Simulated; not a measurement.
# Tb2Rb2Cd2Se6S, r2SCAN: a self-consistent calculation at fixed positions

Program: an electronic-structure code (development build), plane waves with its own PAW datasets. The cell is a crystal's, with a point defect. It was generated, and needn't be a real material.

## Input

Lengths are in Å, energies in eV and positions fractional. Keys for the starting density, mixing and convergence are left out.

```yaml
crystal:
  lattice:
    - [4.433309, 0.064508, 0.045677]
    - [2.096819, -8.061906, 0.292768]
    - [-0.119086, 0.378832, -11.518657]
  atoms:
    - { symbol: Tb, position: [0.998782, 0.009831, 0.005991] }
    - { symbol: Tb, position: [0.989982, 0.967246, 0.492923] }
    - { symbol: Rb, position: [0.729211, 0.524517, 0.735449] }
    - { symbol: Rb, position: [0.269228, 0.477426, 0.247496] }
    - { symbol: Cd, position: [0.509167, 0.108005, 0.727644] }
    - { symbol: Cd, position: [0.531778, 0.917858, 0.244728] }
    - { symbol: Se, position: [0.431963, 0.224822, 0.947273] }
    - { symbol: Se, position: [0.589646, 0.752258, 0.460305] }
    - { symbol: Se, position: [0.607821, 0.759163, 0.056302] }
    - { symbol: Se, position: [0.371069, 0.264183, 0.557104] }
    - { symbol: Se, position: [0.027125, 0.865813, 0.736538] }
    - { symbol: Se, position: [0.95147, 0.132987, 0.260994] }
    - { symbol: S, position: [0.180554, 0.564547, 0.961576] }
kpoints:
  mp_grid: { grid: [4, 3, 2], shift: [0.5, 0.0, 0.5] }
magnetization:
  spin_polarized: false
scf:
  occupations: { method: fermi_dirac, width: 0.0199 }
  lower_state_search: standard
hamiltonian:
  pseudopotentials: { kind: paw }
  xc: r2scan
basis:
  ecutwfc: 500
```

## Result

- Free energy: -76784.5580 eV per cell, -5906.5045 eV per atom (its zero depends on the PAW datasets)
- Energy extrapolated to zero smearing: -76784.5541 eV per cell
- Valence electrons: 198
- k-points at the start of the run: 12
- Spin: not polarised

Electrons near each atom are the smooth valence density's integral over a sphere (radii in Å: Tb 1.40, Rb 1.40, Cd 1.40, Se 1.40, S 1.32). The spheres may overlap, only waves up to 11 Å⁻¹ are summed, and the values aren't ionic charges.

| Atom | Electrons |
|---|---|
| Tb 1 | 16.66 |
| Tb 2 | 16.63 |
| Rb 3 | 7.46 |
| Rb 4 | 7.44 |
| Cd 5 | 18.79 |
| Cd 6 | 18.73 |
| Se 7 | 15.01 |
| Se 8 | 15.04 |
| Se 9 | 15.01 |
| Se 10 | 15.03 |
| Se 11 | 15.00 |
| Se 12 | 15.03 |
| S 13 | 5.01 |

Long-wave Fourier components of the smooth valence density, as its integral over the cell times exp(-iG·r), in electrons:

| h k l | d, Å | Re | Im |
|---|---|---|---|
| 0 0 1 | 11.498 | 0.02 | 1.03 |
| 0 1 0 | 8.078 | 66.9 | 2.48 |
| 0 1 -1 | 6.827 | -17.2 | 3.12 |
| 0 1 1 | 6.412 | 11.6 | -5.66 |
| 0 0 2 | 5.749 | 5.14 | -8.63 |
| 0 1 -2 | 4.839 | -6.56 | 10.4 |
| 0 1 2 | 4.543 | -4.16 | 3.17 |
| 1 0 0 | 4.307 | -20.0 | 3.52 |
| 1 1 0 | 4.240 | -9.96 | 14.3 |
| 0 2 0 | 4.039 | -1.68 | -0.84 |
| 1 0 -1 | 4.038 | -7.50 | 1.00 |
| 1 1 -1 | 4.029 | 32.1 | -0.05 |
| 1 0 1 | 4.028 | 7.37 | -1.50 |
| 1 1 1 | 3.929 | -32.0 | 1.17 |

This state isn't known to be the ground state.
